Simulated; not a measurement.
# Ru4Tb2Si4, PBE +U: a self-consistent calculation at fixed positions

Program: an electronic-structure code (development build), plane waves with its own PAW datasets. The cell matches entry 1537708 of the Crystallography Open Database, at 1.020 times its volume per atom.

## Input

Lengths are in Å, energies in eV and positions fractional. Keys for the starting density, mixing and convergence are left out.

```yaml
crystal:
  lattice:
    - [0.0, 0.0, 9.58220359]
    - [4.15497231, 0.0, 0.0]
    - [0.0, 4.15497231, 0.0]
  atoms:
    - { symbol: Ru, position: [0.25, 0.0, 0.5], spin: 2.0 }
    - { symbol: Ru, position: [0.75, 0.5, 0.0], spin: 2.0 }
    - { symbol: Ru, position: [0.25, 0.5, 0.0], spin: 2.0 }
    - { symbol: Ru, position: [0.75, 0.0, 0.5], spin: 2.0 }
    - { symbol: Tb, position: [0.0, 0.0, 0.0], spin: 6.0 }
    - { symbol: Tb, position: [0.5, 0.5, 0.5], spin: 6.0 }
    - { symbol: Si, position: [0.371, 0.0, 0.0], spin: 0.0 }
    - { symbol: Si, position: [0.871, 0.5, 0.5], spin: 0.0 }
    - { symbol: Si, position: [0.129, 0.5, 0.5], spin: 0.0 }
    - { symbol: Si, position: [0.629, 0.0, 0.0], spin: 0.0 }
kpoints:
  mp_grid: { grid: [2, 4, 4], shift: [0.0, 0.0, 0.0] }
magnetization:
  spin_polarized: true
scf:
  occupations: { method: fermi_dirac, width: 0.0588 }
hamiltonian:
  pseudopotentials: { kind: paw }
  xc: pbe
  hubbard:
    projectors: all-electron-ortho-atomic
    sites:
      - { species: Ru, l: d, u_eff: 0.64 }
      - { species: Tb, l: f, u_eff: 2.41 }
basis:
  ecutwfc: 420
```

## Result

- Free energy: -45951.5111 eV per cell, -4595.1511 eV per atom (its zero depends on the PAW datasets)
- Energy extrapolated to zero smearing: -45951.4862 eV per cell
- Valence electrons: 118
- k-points at the start of the run: 20 (the crystal's symmetry wasn't imposed)
- Spin: collinear
- Total spin moment of the cell: about 12.3 μB

Electrons near each atom are the smooth valence density's integral over a sphere (radii in Å: Ru 1.40, Tb 1.40, Si 1.40). The spheres may overlap, only waves up to 11 Å⁻¹ are summed, and the values aren't ionic charges. The spin moments are the program's own, from other spheres that don't overlap.

| Atom | Electrons | Spin moment, μB |
|---|---|---|
| Ru 1 | 15.50 | 0.01 |
| Ru 2 | 15.50 | 0.00 |
| Ru 3 | 15.50 | 0.00 |
| Ru 4 | 15.50 | 0.01 |
| Tb 5 | 16.69 | 6.04 |
| Tb 6 | 16.69 | 6.04 |
| Si 7 | 3.99 | 0.00 |
| Si 8 | 3.99 | 0.00 |
| Si 9 | 3.99 | 0.00 |
| Si 10 | 3.99 | 0.00 |

Long-wave Fourier components of the smooth valence density, as its integral over the cell times exp(-iG·r), in electrons:

| h k l | d, Å | Re | Im |
|---|---|---|---|
| 2 0 0 | 4.791 | -22.5 | 0.00 |
| 1 0 1 | 3.812 | 21.9 | 0.00 |
| 1 0 -1 | 3.812 | 21.9 | 0.00 |
| 1 1 0 | 3.812 | 21.9 | 0.00 |
| 1 -1 0 | 3.812 | 21.9 | 0.00 |
| 0 1 1 | 2.938 | -11.4 | 0.00 |
| 0 1 -1 | 2.938 | -11.4 | 0.00 |
| 3 0 1 | 2.532 | 21.6 | 0.00 |
| 3 0 -1 | 2.532 | 21.6 | 0.00 |
| 3 1 0 | 2.532 | 21.6 | 0.00 |
| 3 -1 0 | 2.532 | 21.6 | 0.00 |
| 2 1 1 | 2.505 | 51.3 | 0.00 |
| 2 1 -1 | 2.505 | 51.3 | 0.00 |
| 2 -1 1 | 2.505 | 51.3 | 0.00 |

This state isn't known to be the ground state. An open f shell has many self-consistent states, and a run often ends in a higher one.
